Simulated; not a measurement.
# Ba2O6NaOs, a composed functional: a self-consistent calculation at fixed positions

Program: an electronic-structure code (development build), plane waves with its own PAW datasets. The cell is strained, with displaced atoms. It was generated, and needn't be a real material.

## Input

Lengths are in Å, energies in eV and positions fractional. Keys for the starting density, mixing and convergence are left out.

```yaml
crystal:
  lattice:
    - [0.021658, 4.055831, 4.08308]
    - [4.057893, 0.001934, 4.102805]
    - [4.069636, 4.087298, -0.009808]
  atoms:
    - { symbol: Ba, position: [0.266476, 0.252108, 0.223562] }
    - { symbol: Ba, position: [0.737203, 0.720654, 0.781253] }
    - { symbol: O, position: [0.81116, 0.246479, 0.203418] }
    - { symbol: O, position: [0.220679, 0.814724, 0.210766] }
    - { symbol: O, position: [0.219994, 0.766452, 0.758474] }
    - { symbol: O, position: [0.776104, 0.287744, 0.752189] }
    - { symbol: O, position: [0.212382, 0.264423, 0.771205] }
    - { symbol: O, position: [0.751388, 0.798831, 0.253444] }
    - { symbol: Na, position: [0.505654, 0.504719, 0.50669] }
    - { symbol: Os, position: [0.978167, 0.006632, 0.006048] }
kpoints:
  mp_grid: { grid: [4, 4, 4], shift: [0.0, 0.5, 0.0] }
magnetization:
  spin_polarized: false
scf:
  occupations: { method: cold, width: 0.0167 }
  lower_state_search: "off"
hamiltonian:
  pseudopotentials: { kind: paw }
  xc: { exchange: { slater: 0.17, pbe: 0.83 }, correlation: lyp }
basis:
  ecutwfc: 420
```

## Result

- Free energy: -27994.9379 eV per cell, -2799.4938 eV per atom (its zero depends on the PAW datasets)
- Energy extrapolated to zero smearing: -27994.9378 eV per cell
- Valence electrons: 81
- k-points at the start of the run: 32
- Spin: not polarised

Electrons near each atom are the smooth valence density's integral over a sphere (radii in Å: Ba 1.40, O 0.95, Na 1.40, Os 1.40). The spheres may overlap, only waves up to 11 Å⁻¹ are summed, and the values aren't ionic charges.

| Atom | Electrons |
|---|---|
| Ba 1 | 7.40 |
| Ba 2 | 7.44 |
| O 3 | 5.80 |
| O 4 | 5.74 |
| O 5 | 5.66 |
| O 6 | 5.73 |
| O 7 | 5.68 |
| O 8 | 5.78 |
| Na 9 | 8.86 |
| Os 10 | 16.33 |

Long-wave Fourier components of the smooth valence density, as the integral over the cell of the density times exp(-iG·r), in electrons:

| h k l | d, Å | Re | Im |
|---|---|---|---|
| 0 0 1 | 4.724 | 10.4 | 0.35 |
| 1 1 1 | 4.709 | 8.06 | 0.67 |
| 0 1 0 | 4.706 | 5.76 | -1.01 |
| 1 0 0 | 4.676 | 9.27 | 1.66 |
| 1 1 0 | 4.098 | 17.9 | -3.93 |
| 1 0 1 | 4.070 | 18.8 | 0.18 |
| 0 1 1 | 4.053 | 18.0 | -7.91 |
| 0 1 -1 | 2.898 | 13.4 | 4.01 |
| 1 2 1 | 2.885 | 12.1 | -0.66 |
| 1 1 2 | 2.884 | 12.8 | -2.85 |
| 1 0 -1 | 2.878 | 13.5 | 0.67 |
| 2 1 1 | 2.877 | 12.9 | 1.94 |
| 1 -1 0 | 2.860 | 13.1 | 1.24 |
| 1 1 -1 | 2.472 | 0.30 | 0.18 |

This state isn't known to be the ground state.
